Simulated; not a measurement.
# Ni2Ag2S2, PBE: a self-consistent calculation at fixed positions

Program: an electronic-structure code (development build), plane waves with its own PAW datasets. The cell is a known structure type with other elements put in, then strained and with its atoms displaced. It was generated, and needn't be a real material.

## Input

Lengths are in Å, energies in eV and positions fractional. Keys for the starting density, mixing and convergence are left out.

```yaml
crystal:
  lattice:
    - [4.036678, -0.038574, 0.003075]
    - [-0.038245, 4.019029, 0.00777]
    - [0.004727, 0.012047, 6.211947]
  atoms:
    - { symbol: Ni, position: [0.259402, 0.755532, 0.097659] }
    - { symbol: Ni, position: [0.755527, 0.304017, 0.90829] }
    - { symbol: Ag, position: [0.257658, 0.172655, 0.455952] }
    - { symbol: Ag, position: [0.784929, 0.77436, 0.567936] }
    - { symbol: S, position: [0.242026, 0.267321, 0.866453] }
    - { symbol: S, position: [0.726788, 0.766424, 0.12555] }
kpoints:
  mp_grid: { grid: [5, 5, 3], shift: [0.0, 0.0, 0.5] }
magnetization:
  spin_polarized: false
scf:
  occupations: { method: fermi_dirac }
  lower_state_search: "off"
hamiltonian:
  pseudopotentials: { kind: paw }
  xc: pbe
basis:
  ecutwfc: 420
```

## Result

- Free energy: -28663.2877 eV per cell, -4777.2146 eV per atom (its zero depends on the PAW datasets)
- Energy extrapolated to zero smearing: -28663.2118 eV per cell
- Valence electrons: 86
- k-points at the start of the run: 38
- Spin: not polarised

Electrons near each atom are the smooth valence density's integral over a sphere (radii in Å: Ni 1.38, Ag 1.40, S 1.32). The spheres may overlap, only waves up to 11 Å⁻¹ are summed, and the values aren't ionic charges.

| Atom | Electrons |
|---|---|
| Ni 1 | 18.19 |
| Ni 2 | 18.17 |
| Ag 3 | 17.98 |
| Ag 4 | 17.97 |
| S 5 | 5.73 |
| S 6 | 5.83 |

Long-wave Fourier components of the smooth valence density, as its integral over the cell times exp(-iG·r), in electrons:

| h k l | d, Å | Re | Im |
|---|---|---|---|
| 0 0 1 | 6.212 | 2.42 | 2.05 |
| 1 0 0 | 4.036 | 1.80 | -0.35 |
| 0 1 0 | 4.019 | 4.72 | 2.44 |
| 1 0 1 | 3.387 | -23.4 | 4.02 |
| 1 0 -1 | 3.382 | 18.2 | -1.23 |
| 0 1 1 | 3.380 | -0.43 | -4.45 |
| 0 1 -1 | 3.368 | -22.8 | 4.05 |
| 0 0 2 | 3.106 | 29.4 | -3.36 |
| 1 -1 0 | 2.875 | 1.34 | -9.72 |
| 1 1 0 | 2.821 | -1.29 | -6.84 |
| 1 -1 -1 | 2.611 | -38.5 | 1.03 |
| 1 -1 1 | 2.608 | -36.2 | 6.67 |
| 1 1 1 | 2.572 | 35.2 | -6.44 |
| 1 1 -1 | 2.565 | 37.7 | -1.54 |

This state isn't known to be the ground state.
